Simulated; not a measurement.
# ITi, r2SCAN: a self-consistent calculation at fixed positions

Program: an electronic-structure code (development build), plane waves with its own PAW datasets. The cell is a known structure type with other elements put in, at an estimated volume. It was generated, and needn't be a real material.

## Input

Lengths are in Å, energies in eV and positions fractional. Keys for the starting density, mixing and convergence are left out.

```yaml
crystal:
  lattice:
    - [0.0, 3.0968151, 3.0968151]
    - [3.0968151, 0.0, 3.0968151]
    - [3.0968151, 3.0968151, 0.0]
  atoms:
    - { symbol: I, position: [0.25, 0.25, 0.25] }
    - { symbol: Ti, position: [0.0, 0.0, 0.0] }
kpoints:
  mp_grid: { grid: [5, 5, 5], shift: [0.0, 0.0, 0.0] }
magnetization:
  spin_polarized: false
scf:
  occupations: { method: cold, width: 0.0215 }
  lower_state_search: "off"
hamiltonian:
  pseudopotentials: { kind: paw }
  xc: r2scan
basis:
  ecutwfc: 500
```

## Result

- Free energy: -10031.3446 eV per cell, -5015.6723 eV per atom (its zero depends on the PAW datasets)
- Energy extrapolated to zero smearing: -10031.3450 eV per cell
- Valence electrons: 29
- k-points at the start of the run: 10
- Spin: not polarised

Electrons near each atom are the smooth valence density's integral over a sphere (radii in Å: I 1.40, Ti 1.40). The spheres may overlap, only waves up to 11 Å⁻¹ are summed, and the values aren't ionic charges.

| Atom | Electrons |
|---|---|
| I 1 | 15.28 |
| Ti 2 | 10.89 |

Long-wave Fourier components of the smooth valence density, as its integral over the cell times exp(-iG·r), in electrons:

| h k l | d, Å | Re | Im |
|---|---|---|---|
| 0 0 1 | 3.576 | 8.26 | -11.5 |
| 0 1 0 | 3.576 | 8.26 | -11.5 |
| 1 0 0 | 3.576 | 8.26 | -11.5 |
| 1 1 1 | 3.576 | 8.26 | 11.5 |
| 0 1 1 | 3.097 | -2.88 | 0.00 |
| 1 0 1 | 3.097 | -2.88 | 0.00 |
| 1 1 0 | 3.097 | -2.88 | 0.00 |
| 0 1 -1 | 2.190 | 12.8 | 0.00 |
| 1 0 -1 | 2.190 | 12.8 | 0.00 |
| 1 1 2 | 2.190 | 12.8 | 0.00 |
| 1 2 1 | 2.190 | 12.8 | 0.00 |
| 1 -1 0 | 2.190 | 12.8 | 0.00 |
| 2 1 1 | 2.190 | 12.8 | 0.00 |
| 0 1 2 | 1.867 | 4.46 | 5.83 |

This state isn't known to be the ground state.
